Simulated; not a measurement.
# Si2SmAg2, a composed functional: a self-consistent calculation at fixed positions

Program: an electronic-structure code (development build), plane waves with its own PAW datasets. The cell is strained, with displaced atoms. It was generated, and needn't be a real material.

## Input

Lengths are in Å, energies in eV and positions fractional. Keys for the starting density, mixing and convergence are left out.

```yaml
crystal:
  lattice:
    - [-0.059432, 4.275571, -0.094064]
    - [4.316183, -0.059432, -0.031829]
    - [2.169183, 2.228668, -5.493333]
  atoms:
    - { symbol: Si, position: [0.390787, 0.38557, 0.244576] }
    - { symbol: Si, position: [0.605518, 0.627162, 0.759305] }
    - { symbol: Sm, position: [0.998044, 0.977913, 0.994661] }
    - { symbol: Ag, position: [0.751405, 0.264863, 0.493744] }
    - { symbol: Ag, position: [0.262982, 0.730619, 0.499405] }
kpoints:
  mp_grid: { grid: [5, 5, 4], shift: [0.0, 0.0, 0.0] }
magnetization:
  spin_polarized: false
scf:
  occupations: { method: fermi_dirac }
  lower_state_search: "off"
hamiltonian:
  pseudopotentials: { kind: paw }
  xc: { exchange: slater, correlation: lyp }
basis:
  ecutwfc: 420
```

## Result

- Free energy: -23961.9497 eV per cell, -4792.3899 eV per atom (its zero depends on the PAW datasets)
- Energy extrapolated to zero smearing: -23961.5223 eV per cell
- Valence electrons: 62
- k-points at the start of the run: 51
- Spin: not polarised

Electrons near each atom are the smooth valence density's integral over a sphere (radii in Å: Si 1.40, Sm 1.40, Ag 1.40). The spheres may overlap, only waves up to 11 Å⁻¹ are summed, and the values aren't ionic charges.

| Atom | Electrons |
|---|---|
| Si 1 | 3.34 |
| Si 2 | 3.29 |
| Sm 3 | 13.61 |
| Ag 4 | 18.26 |
| Ag 5 | 18.27 |

Long-wave Fourier components of the smooth valence density, as the integral over the cell of the density times exp(-iG·r), in electrons:

| h k l | d, Å | Re | Im |
|---|---|---|---|
| 0 0 1 | 5.426 | -20.0 | -0.29 |
| 1 0 1 | 4.036 | 9.94 | 0.47 |
| 0 1 1 | 4.031 | 10.6 | 2.15 |
| 0 1 0 | 3.988 | 4.73 | 1.59 |
| 1 0 0 | 3.916 | 6.69 | 0.15 |
| 1 -1 0 | 3.079 | -14.4 | 0.52 |
| 1 1 1 | 2.994 | -14.6 | 1.72 |
| 1 0 2 | 2.823 | 7.62 | 0.64 |
| 0 1 2 | 2.794 | 7.23 | 1.48 |
| 0 1 -1 | 2.751 | 11.8 | 0.78 |
| 0 0 2 | 2.713 | 29.3 | 1.57 |
| 1 -1 1 | 2.702 | 30.4 | -1.59 |
| 1 0 -1 | 2.702 | 8.97 | -0.17 |
| 1 1 2 | 2.669 | 30.2 | 1.93 |

This state isn't known to be the ground state. Spin polarisation was switched off, and a magnetic state may lie much lower.
